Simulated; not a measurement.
# Mn4Sb4S4, a composed functional: a self-consistent calculation at fixed positions

Program: an electronic-structure code (development build), plane waves with its own PAW datasets. The cell is a known structure type with other elements put in, then strained and with its atoms displaced. It was generated, and needn't be a real material.

## Input

Lengths are in Å, energies in eV and positions fractional. Keys for the starting density, mixing and convergence are left out.

```yaml
crystal:
  lattice:
    - [6.044151, -0.008165, 0.008141]
    - [-0.008043, 5.952152, 0.003255]
    - [2.284429, -1.4e-05, 5.554336]
  atoms:
    - { symbol: Mn, position: [0.691556, 0.031502, 0.283372] }
    - { symbol: Mn, position: [0.244377, 0.541428, 0.246166] }
    - { symbol: Mn, position: [0.318068, 0.014437, 0.706241] }
    - { symbol: Mn, position: [0.718896, 0.477382, 0.824018] }
    - { symbol: Sb, position: [0.15649, 0.159491, 0.119835] }
    - { symbol: Sb, position: [0.859982, 0.654602, 0.38253] }
    - { symbol: Sb, position: [0.818245, 0.854334, 0.87274] }
    - { symbol: Sb, position: [0.148571, 0.352745, 0.658402] }
    - { symbol: S, position: [0.627759, 0.180472, 0.672024] }
    - { symbol: S, position: [0.364063, 0.664818, 0.841659] }
    - { symbol: S, position: [0.383806, 0.818331, 0.296187] }
    - { symbol: S, position: [0.639285, 0.369736, 0.189072] }
kpoints:
  mp_grid: { grid: [3, 3, 3], shift: [0.0, 0.0, 0.0] }
magnetization:
  spin_polarized: false
scf:
  occupations: { method: fermi_dirac }
  lower_state_search: "off"
hamiltonian:
  pseudopotentials: { kind: paw }
  xc: { exchange: { rpbe: 0.41, slater: 0.59 }, correlation: pbe }
basis:
  ecutwfc: 420
```

## Result

- Free energy: -44369.1900 eV per cell, -3697.4325 eV per atom (its zero depends on the PAW datasets)
- Energy extrapolated to zero smearing: -44369.0145 eV per cell
- Valence electrons: 144
- k-points at the start of the run: 14
- Spin: not polarised

Electrons near each atom are the smooth valence density's integral over a sphere (radii in Å: Mn 1.40, Sb 1.40, S 1.32). The spheres may overlap, only waves up to 11 Å⁻¹ are summed, and the values aren't ionic charges.

| Atom | Electrons |
|---|---|
| Mn 1 | 15.16 |
| Mn 2 | 15.67 |
| Mn 3 | 15.32 |
| Mn 4 | 15.39 |
| Sb 5 | 13.21 |
| Sb 6 | 13.32 |
| Sb 7 | 13.24 |
| Sb 8 | 13.32 |
| S 9 | 5.67 |
| S 10 | 5.38 |
| S 11 | 5.76 |
| S 12 | 5.56 |

Long-wave Fourier components of the smooth valence density, as its integral over the cell times exp(-iG·r), in electrons:

| h k l | d, Å | Re | Im |
|---|---|---|---|
| 0 1 0 | 5.952 | -1.66 | -1.99 |
| 1 0 0 | 5.587 | 2.39 | 0.90 |
| 0 0 1 | 5.551 | 2.44 | 0.10 |
| 1 0 1 | 5.008 | -1.32 | 0.81 |
| 1 -1 0 | 4.079 | 5.53 | 1.03 |
| 1 1 0 | 4.067 | -22.7 | 1.61 |
| 0 1 1 | 4.062 | 7.76 | -0.09 |
| 0 1 -1 | 4.057 | -2.93 | -2.21 |
| 1 -1 1 | 3.835 | 37.4 | 7.14 |
| 1 1 1 | 3.829 | 37.6 | -12.2 |
| 1 0 -1 | 3.350 | 1.05 | 6.03 |
| 2 0 1 | 2.996 | -14.3 | -4.96 |
| 1 0 2 | 2.980 | -29.6 | 4.84 |
| 0 2 0 | 2.976 | 22.6 | -7.29 |

This state isn't known to be the ground state.
